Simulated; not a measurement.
# SrO6GeTe, r2SCAN: a self-consistent calculation at fixed positions

Program: an electronic-structure code (development build), plane waves with its own PAW datasets. The cell is a slab in vacuum. It was generated, and needn't be a real material.

## Input

Lengths are in Å, energies in eV and positions fractional. Keys for the starting density, mixing and convergence are left out.

```yaml
crystal:
  lattice:
    - [5.061868, 0.0, 0.0]
    - [2.5968, -4.410526, 0.0]
    - [0.0, 0.0, 12.628014]
  atoms:
    - { symbol: Sr, position: [0.964047, 0.057735, 0.061689] }
    - { symbol: O, position: [0.619408, 0.382772, 0.216164] }
    - { symbol: O, position: [0.437666, 0.944426, 0.21721] }
    - { symbol: O, position: [0.989235, 0.590632, 0.197341] }
    - { symbol: O, position: [0.634328, 0.933247, 0.354646] }
    - { symbol: O, position: [0.398814, 0.588789, 0.346929] }
    - { symbol: O, position: [0.013249, 0.276509, 0.381372] }
    - { symbol: Ge, position: [0.697585, 0.631033, 0.287248] }
    - { symbol: Te, position: [0.376848, 0.298705, 0.27826] }
kpoints:
  mp_grid: { grid: [4, 4, 1], shift: [0.0, 0.0, 0.0] }
magnetization:
  spin_polarized: false
scf:
  occupations: { method: fermi_dirac, width: 0.0314 }
  lower_state_search: "off"
hamiltonian:
  pseudopotentials: { kind: paw }
  xc: r2scan
basis:
  ecutwfc: 500
```

## Result

- Free energy: -18253.5326 eV per cell, -2028.1703 eV per atom (its zero depends on the PAW datasets)
- Energy extrapolated to zero smearing: -18253.5175 eV per cell
- Valence electrons: 76
- k-points at the start of the run: 10
- Spin: not polarised

Electrons near each atom are the smooth valence density's integral over a sphere (radii in Å: Sr 1.40, O 0.95, Ge 1.40, Te 1.40). The spheres may overlap, only waves up to 11 Å⁻¹ are summed, and the values aren't ionic charges.

| Atom | Electrons |
|---|---|
| Sr 1 | 7.89 |
| O 2 | 6.13 |
| O 3 | 5.96 |
| O 4 | 5.79 |
| O 5 | 5.96 |
| O 6 | 5.96 |
| O 7 | 5.46 |
| Ge 8 | 16.16 |
| Te 9 | 16.00 |

Long-wave Fourier components of the smooth valence density, as its integral over the cell times exp(-iG·r), in electrons:

| h k l | d, Å | Re | Im |
|---|---|---|---|
| 0 0 1 | 12.628 | -4.65 | -62.7 |
| 0 0 2 | 6.314 | -36.0 | 13.1 |
| 1 1 0 | 4.419 | -8.34 | -3.96 |
| 0 1 0 | 4.410 | -9.02 | -4.25 |
| 1 0 0 | 4.362 | -11.7 | 6.12 |
| 0 0 3 | 4.209 | 17.6 | 16.2 |
| 1 1 1 | 4.171 | 5.10 | 13.0 |
| 1 1 -1 | 4.171 | 9.69 | -9.21 |
| 0 1 1 | 4.164 | 4.48 | 11.4 |
| 0 1 -1 | 4.164 | 8.79 | -12.5 |
| 1 0 1 | 4.123 | 13.2 | 15.7 |
| 1 0 -1 | 4.123 | 3.43 | -14.8 |
| 1 1 2 | 3.620 | 17.1 | -7.41 |
| 1 1 -2 | 3.620 | 11.5 | 5.58 |

This state isn't known to be the ground state.
